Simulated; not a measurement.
# Ca2VN4, PBE with spin-orbit coupling: a self-consistent calculation at fixed positions

Program: an electronic-structure code (development build), plane waves with its own PAW datasets. The cell is a crystal's, with a point defect. It was generated, and needn't be a real material.

## Input

Lengths are in Å, energies in eV and positions fractional. Keys for the starting density, mixing and convergence are left out.

```yaml
crystal:
  lattice:
    - [4.083537, 0.043289, 0.101689]
    - [0.039732, 3.518174, 0.047242]
    - [0.194831, 0.098615, 7.55334]
  atoms:
    - { symbol: Ca, position: [0.274167, 0.76694, 0.850591] }
    - { symbol: Ca, position: [0.732078, 0.27492, 0.15369] }
    - { symbol: V, position: [0.787575, 0.235767, 0.59066], spin: 2, spin_axis: [0.75359, 0.5715, 0.32479] }
    - { symbol: "N", position: [0.222017, 0.244844, 0.520095] }
    - { symbol: "N", position: [0.748159, 0.763666, 0.464002] }
    - { symbol: "N", position: [0.209564, 0.752562, 0.177649] }
    - { symbol: "N", position: [0.79332, 0.269161, 0.82838] }
kpoints:
  mp_grid: { grid: [5, 5, 3], shift: [0.5, 0.5, 0.5] }
magnetization:
  noncollinear: true
  spin_orbit: true
scf:
  occupations: { method: fermi_dirac, width: 0.0707 }
hamiltonian:
  pseudopotentials: { kind: paw_fr }
  xc: pbe
basis:
  ecutwfc: 420
```

## Result

- Free energy: -8082.5370 eV per cell, -1154.6481 eV per atom (its zero depends on the PAW datasets)
- Energy extrapolated to zero smearing: -8082.5190 eV per cell
- Valence electrons: 53
- k-points at the start of the run: 75
- Spin: spinor wavefunctions
- Total spin moment of the cell: about (1.4, 1.1, 0.6) μB

Electrons near each atom are the smooth valence density's integral over a sphere (radii in Å: Ca 1.40, V 1.40, N 1.02). The spheres may overlap, only waves up to 11 Å⁻¹ are summed, and the values aren't ionic charges. The spin moments are the program's own, under a smooth weight round each atom that overlaps its neighbours', so an atom can show some of a neighbour's spin and they needn't add up to the total.

| Atom | Electrons | Spin moment (x, y, z), μB |
|---|---|---|
| Ca 1 | 8.44 | 0.04, 0.03, 0.01 |
| Ca 2 | 8.43 | 0.00, 0.00, 0.00 |
| V 3 | 13.23 | -0.01, -0.01, 0.00 |
| N 4 | 4.57 | 0.17, 0.13, 0.08 |
| N 5 | 4.56 | 0.17, 0.13, 0.08 |
| N 6 | 4.42 | 0.81, 0.61, 0.35 |
| N 7 | 4.82 | 0.04, 0.03, 0.02 |

Long-wave Fourier components of the smooth valence density, as its integral over the cell times exp(-iG·r), in electrons:

| h k l | d, Å | Re | Im |
|---|---|---|---|
| 0 0 1 | 7.544 | -4.77 | 5.69 |
| 1 0 0 | 4.079 | 3.37 | 9.74 |
| 0 0 2 | 3.772 | 2.24 | -7.56 |
| 1 0 1 | 3.666 | -2.40 | -6.36 |
| 0 1 0 | 3.517 | 0.55 | -9.12 |
| 1 0 -1 | 3.515 | -2.56 | -8.54 |
| 0 1 1 | 3.219 | 1.36 | 8.52 |
| 0 1 -1 | 3.156 | -4.12 | 6.05 |
| 1 0 2 | 2.841 | 10.5 | 0.87 |
| 1 0 -2 | 2.703 | -8.56 | 4.72 |
| 1 1 0 | 2.691 | 17.4 | -3.59 |
| 1 -1 0 | 2.636 | -16.8 | 1.74 |
| 0 1 2 | 2.606 | -12.2 | -2.82 |
| 1 1 1 | 2.578 | 10.9 | 4.18 |

This state isn't known to be the ground state.
